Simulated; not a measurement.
# VCl3Eu, PBE: a self-consistent calculation at fixed positions

Program: an electronic-structure code (development build), plane waves with its own PAW datasets. The cell is a known structure type with other elements put in, at an estimated volume. It was generated, and needn't be a real material.

## Input

Lengths are in Å, energies in eV and positions fractional. Keys for the starting density, mixing and convergence are left out.

```yaml
crystal:
  lattice:
    - [4.72561, 0.0, 0.0]
    - [0.0, 4.72561, 0.0]
    - [0.0, 0.0, 4.72561]
  atoms:
    - { symbol: V, position: [0.5, 0.5, 0.5] }
    - { symbol: Cl, position: [0.5, 0.5, 0.0] }
    - { symbol: Cl, position: [0.0, 0.5, 0.5] }
    - { symbol: Cl, position: [0.5, 0.0, 0.5] }
    - { symbol: Eu, position: [0.0, 0.0, 0.0] }
kpoints:
  mp_grid: { grid: [4, 4, 4], shift: [0.0, 0.0, 0.0] }
magnetization:
  spin_polarized: false
scf:
  occupations: { method: fermi_dirac }
  lower_state_search: "off"
hamiltonian:
  pseudopotentials: { kind: paw }
  xc: pbe
basis:
  ecutwfc: 420
```

## Result

- Free energy: -14915.3713 eV per cell, -2983.0743 eV per atom (its zero depends on the PAW datasets)
- Energy extrapolated to zero smearing: -14914.8401 eV per cell
- Valence electrons: 51
- k-points at the start of the run: 10
- Spin: not polarised

Electrons near each atom are the smooth valence density's integral over a sphere (radii in Å: V 1.40, Cl 1.28, Eu 1.40). The spheres may overlap, only waves up to 11 Å⁻¹ are summed, and the values aren't ionic charges.

| Atom | Electrons |
|---|---|
| V 1 | 12.48 |
| Cl 2 | 6.35 |
| Cl 3 | 6.35 |
| Cl 4 | 6.35 |
| Eu 5 | 14.72 |

Long-wave Fourier components of the smooth valence density, as its integral over the cell times exp(-iG·r), in electrons:

| h k l | d, Å | Re | Im |
|---|---|---|---|
| 0 0 1 | 4.726 | -3.01 | 0.00 |
| 0 1 0 | 4.726 | -3.01 | 0.00 |
| 1 0 0 | 4.726 | -3.01 | 0.00 |
| 0 1 1 | 3.341 | 15.6 | 0.00 |
| 0 1 -1 | 3.341 | 15.6 | 0.00 |
| 1 0 1 | 3.341 | 15.6 | 0.00 |
| 1 0 -1 | 3.341 | 15.6 | 0.00 |
| 1 1 0 | 3.341 | 15.6 | 0.00 |
| 1 -1 0 | 3.341 | 15.6 | 0.00 |
| 1 1 1 | 2.728 | 10.2 | 0.00 |
| 1 1 -1 | 2.728 | 10.2 | 0.00 |
| 1 -1 1 | 2.728 | 10.2 | 0.00 |
| 1 -1 -1 | 2.728 | 10.2 | 0.00 |
| 0 0 2 | 2.363 | 21.3 | 0.00 |

This state isn't known to be the ground state.
